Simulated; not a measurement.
# Ni2S4H2, r2SCAN +U: a self-consistent calculation at fixed positions

Program: an electronic-structure code (development build), plane waves with its own PAW datasets. The cell is a known structure type with other elements put in, at an estimated volume. It was generated, and needn't be a real material.

## Input

Lengths are in Å, energies in eV and positions fractional. Keys for the starting density, mixing and convergence are left out.

```yaml
crystal:
  lattice:
    - [5.77160704, 0.0, 0.0]
    - [0.0, 5.10209172, 0.0]
    - [0.0, 0.0, 3.55531934]
  atoms:
    - { symbol: Ni, position: [0.0, 0.2617, 0.0] }
    - { symbol: Ni, position: [0.5, 0.7383, 0.5] }
    - { symbol: S, position: [0.3788, 0.4814, 0.0] }
    - { symbol: S, position: [0.8788, 0.5186, 0.5] }
    - { symbol: S, position: [0.6708, 0.0142, 0.0] }
    - { symbol: S, position: [0.1708, 0.9858, 0.5] }
    - { symbol: H, position: [0.5275, 0.211, 0.0] }
    - { symbol: H, position: [0.0275, 0.789, 0.5] }
kpoints:
  mp_grid: { grid: [3, 4, 5], shift: [0.0, 0.0, 0.5] }
magnetization:
  spin_polarized: false
scf:
  occupations: { method: fermi_dirac }
  lower_state_search: "off"
hamiltonian:
  pseudopotentials: { kind: paw }
  xc: r2scan
  hubbard:
    projectors: all-electron-ortho-atomic
    sites: [{ species: Ni, l: d, u: 5.54, j: 0.74 }]
basis:
  ecutwfc: 500
```

## Result

- Free energy: -15341.5676 eV per cell, -1917.6959 eV per atom (its zero depends on the PAW datasets)
- Energy extrapolated to zero smearing: -15341.5070 eV per cell
- Valence electrons: 62
- k-points at the start of the run: 18
- Spin: not polarised

Electrons near each atom are the smooth valence density's integral over a sphere (radii in Å: Ni 1.38, S 1.32, H 0.66). The spheres may overlap, only waves up to 11 Å⁻¹ are summed, and the values aren't ionic charges.

| Atom | Electrons |
|---|---|
| Ni 1 | 17.76 |
| Ni 2 | 17.76 |
| S 3 | 5.36 |
| S 4 | 5.36 |
| S 5 | 5.58 |
| S 6 | 5.58 |
| H 7 | 0.88 |
| H 8 | 0.88 |

Eigenvalues of the Hubbard occupation matrices (for one spin):

- Ni 1 3d: 0.70 0.71 0.98 0.98 0.98
- Ni 2 3d: 0.70 0.71 0.98 0.98 0.98

Long-wave Fourier components of the smooth valence density, as its integral over the cell times exp(-iG·r), in electrons:

| h k l | d, Å | Re | Im |
|---|---|---|---|
| 0 1 0 | 5.102 | -1.97 | 0.00 |
| 1 1 0 | 3.823 | 0.28 | -27.5 |
| 1 -1 0 | 3.823 | -0.28 | 27.5 |
| 1 0 1 | 3.027 | 19.8 | 1.18 |
| 1 0 -1 | 3.027 | 19.8 | 1.18 |
| 0 1 1 | 2.917 | 0.00 | -29.0 |
| 0 1 -1 | 2.917 | 0.00 | -29.0 |
| 2 0 0 | 2.886 | 25.4 | 0.31 |
| 1 1 1 | 2.603 | -1.20 | 6.10 |
| 1 1 -1 | 2.603 | -1.20 | 6.10 |
| 1 -1 1 | 2.603 | -1.20 | 6.10 |
| 1 -1 -1 | 2.603 | -1.20 | 6.10 |
| 0 2 0 | 2.551 | -18.3 | 0.00 |
| 2 1 0 | 2.512 | -3.70 | -6.63 |

This state isn't known to be the ground state.
